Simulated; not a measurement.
# Bi2EuIF4, PBE: a self-consistent calculation at fixed positions

Program: an electronic-structure code (development build), plane waves with its own PAW datasets. The cell is a known structure type with other elements put in, at an estimated volume. It was generated, and needn't be a real material.

## Input

Lengths are in Å, energies in eV and positions fractional. Keys for the starting density, mixing and convergence are left out.

```yaml
crystal:
  lattice:
    - [4.07542, 0.0, 0.0]
    - [0.0, 4.07542, 0.0]
    - [0.0, 0.0, 9.931252]
  atoms:
    - { symbol: Bi, position: [0.5, 0.5, 0.7392] }
    - { symbol: Bi, position: [0.5, 0.5, 0.2608] }
    - { symbol: Eu, position: [0.0, 0.0, 0.0] }
    - { symbol: I, position: [0.0, 0.0, 0.5] }
    - { symbol: F, position: [0.5, 0.0, 0.854] }
    - { symbol: F, position: [0.0, 0.5, 0.854] }
    - { symbol: F, position: [0.5, 0.0, 0.146] }
    - { symbol: F, position: [0.0, 0.5, 0.146] }
kpoints:
  mp_grid: { grid: [5, 5, 2], shift: [0.5, 0.5, 0.0] }
magnetization:
  spin_polarized: false
scf:
  occupations: { method: fermi_dirac, width: 0.0897 }
  lower_state_search: "off"
hamiltonian:
  pseudopotentials: { kind: paw }
  xc: pbe
basis:
  ecutwfc: 420
```

## Result

- Free energy: -44301.4548 eV per cell, -5537.6819 eV per atom (its zero depends on the PAW datasets)
- Energy extrapolated to zero smearing: -44301.0460 eV per cell
- Valence electrons: 92
- k-points at the start of the run: 12
- Spin: not polarised

Electrons near each atom are the smooth valence density's integral over a sphere (radii in Å: Bi 1.40, Eu 1.40, I 1.40, F 0.96). The spheres may overlap, only waves up to 11 Å⁻¹ are summed, and the values aren't ionic charges.

| Atom | Electrons |
|---|---|
| Bi 1 | 12.67 |
| Bi 2 | 12.67 |
| Eu 3 | 14.74 |
| I 4 | 15.01 |
| F 5 | 6.73 |
| F 6 | 6.73 |
| F 7 | 6.73 |
| F 8 | 6.73 |

Long-wave Fourier components of the smooth valence density, as its integral over the cell times exp(-iG·r), in electrons:

| h k l | d, Å | Re | Im |
|---|---|---|---|
| 0 0 1 | 9.931 | 14.4 | 0.00 |
| 0 0 2 | 4.966 | -2.04 | 0.00 |
| 0 1 0 | 4.075 | 4.12 | 0.00 |
| 1 0 0 | 4.075 | 4.12 | 0.00 |
| 0 1 1 | 3.770 | 0.78 | 0.00 |
| 0 1 -1 | 3.770 | 0.78 | 0.00 |
| 1 0 1 | 3.770 | 0.78 | 0.00 |
| 1 0 -1 | 3.770 | 0.78 | 0.00 |
| 0 0 3 | 3.310 | -17.9 | 0.00 |
| 0 1 2 | 3.150 | 36.9 | 0.00 |
| 0 1 -2 | 3.150 | 36.9 | 0.00 |
| 1 0 2 | 3.150 | 36.9 | 0.00 |
| 1 0 -2 | 3.150 | 36.9 | 0.00 |
| 1 1 0 | 2.882 | 12.8 | 0.00 |

This state isn't known to be the ground state.
